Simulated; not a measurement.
# Bi2O9PbTe2, PBE: a self-consistent calculation at fixed positions

Program: an electronic-structure code (development build), plane waves with its own PAW datasets. The cell is a known structure type with other elements put in, then strained and with its atoms displaced. It was generated, and needn't be a real material.

## Input

Lengths are in Å, energies in eV and positions fractional. Keys for the starting density, mixing and convergence are left out.

```yaml
crystal:
  lattice:
    - [-3.007012, 2.934606, -0.105565]
    - [3.14377, -0.353262, 13.385101]
    - [2.865407, 2.793284, -0.016264]
  atoms:
    - { symbol: Bi, position: [0.217328, 0.403263, 0.794568] }
    - { symbol: Bi, position: [0.796973, 0.594428, 0.209835] }
    - { symbol: O, position: [0.250865, 0.495271, 0.253909] }
    - { symbol: O, position: [0.518466, 0.997118, 0.510257] }
    - { symbol: Pb, position: [0.017583, 0.99673, 0.005612] }
    - { symbol: O, position: [0.073961, 0.17891, 0.41017] }
    - { symbol: O, position: [0.430643, 0.830705, 0.086021] }
    - { symbol: Te, position: [0.410244, 0.823957, 0.605972] }
    - { symbol: Te, position: [0.620022, 0.167799, 0.432057] }
    - { symbol: O, position: [0.312227, 0.653173, 0.663896] }
    - { symbol: O, position: [0.687063, 0.356427, 0.332704] }
    - { symbol: O, position: [0.906615, 0.81425, 0.580414] }
    - { symbol: O, position: [0.580469, 0.176527, 0.907374] }
    - { symbol: O, position: [0.730082, 0.499832, 0.745656] }
kpoints:
  mp_grid: { grid: [5, 2, 5], shift: [0.5, 0.5, 0.5] }
magnetization:
  spin_polarized: false
scf:
  occupations: { method: fermi_dirac }
  lower_state_search: "off"
hamiltonian:
  pseudopotentials: { kind: paw }
  xc: pbe
basis:
  ecutwfc: 420
```

## Result

- Free energy: -55754.5974 eV per cell, -3982.4712 eV per atom (its zero depends on the PAW datasets)
- Energy extrapolated to zero smearing: -55754.5193 eV per cell
- Valence electrons: 130
- k-points at the start of the run: 25
- Spin: not polarised

Electrons near each atom are the smooth valence density's integral over a sphere (radii in Å: Bi 1.40, O 0.95, Pb 1.40, Te 1.40). The spheres may overlap, only waves up to 11 Å⁻¹ are summed, and the values aren't ionic charges.

| Atom | Electrons |
|---|---|
| Bi 1 | 12.47 |
| Bi 2 | 12.44 |
| O 3 | 5.56 |
| O 4 | 5.53 |
| Pb 5 | 11.66 |
| O 6 | 5.68 |
| O 7 | 5.72 |
| Te 8 | 14.24 |
| Te 9 | 14.38 |
| O 10 | 5.42 |
| O 11 | 5.37 |
| O 12 | 5.61 |
| O 13 | 5.70 |
| O 14 | 5.57 |

Long-wave Fourier components of the smooth valence density, as its integral over the cell times exp(-iG·r), in electrons:

| h k l | d, Å | Re | Im |
|---|---|---|---|
| 0 1 0 | 13.327 | 1.53 | 0.59 |
| 0 2 0 | 6.664 | 5.39 | 0.55 |
| 0 3 0 | 4.442 | -24.6 | -2.13 |
| 1 -1 0 | 4.178 | -14.0 | 1.89 |
| 1 0 0 | 4.113 | -13.5 | 1.84 |
| 0 0 1 | 3.961 | -15.1 | 2.05 |
| 0 1 1 | 3.951 | -11.9 | 1.46 |
| 1 -2 0 | 3.872 | -4.74 | 1.12 |
| 1 1 0 | 3.721 | 2.30 | -0.32 |
| 0 1 -1 | 3.660 | 1.37 | -0.41 |
| 0 2 1 | 3.635 | 0.86 | -0.20 |
| 1 -3 0 | 3.382 | 31.8 | -4.92 |
| 0 4 0 | 3.332 | -10.6 | 1.64 |
| 1 2 0 | 3.218 | 29.9 | -2.63 |

This state isn't known to be the ground state.
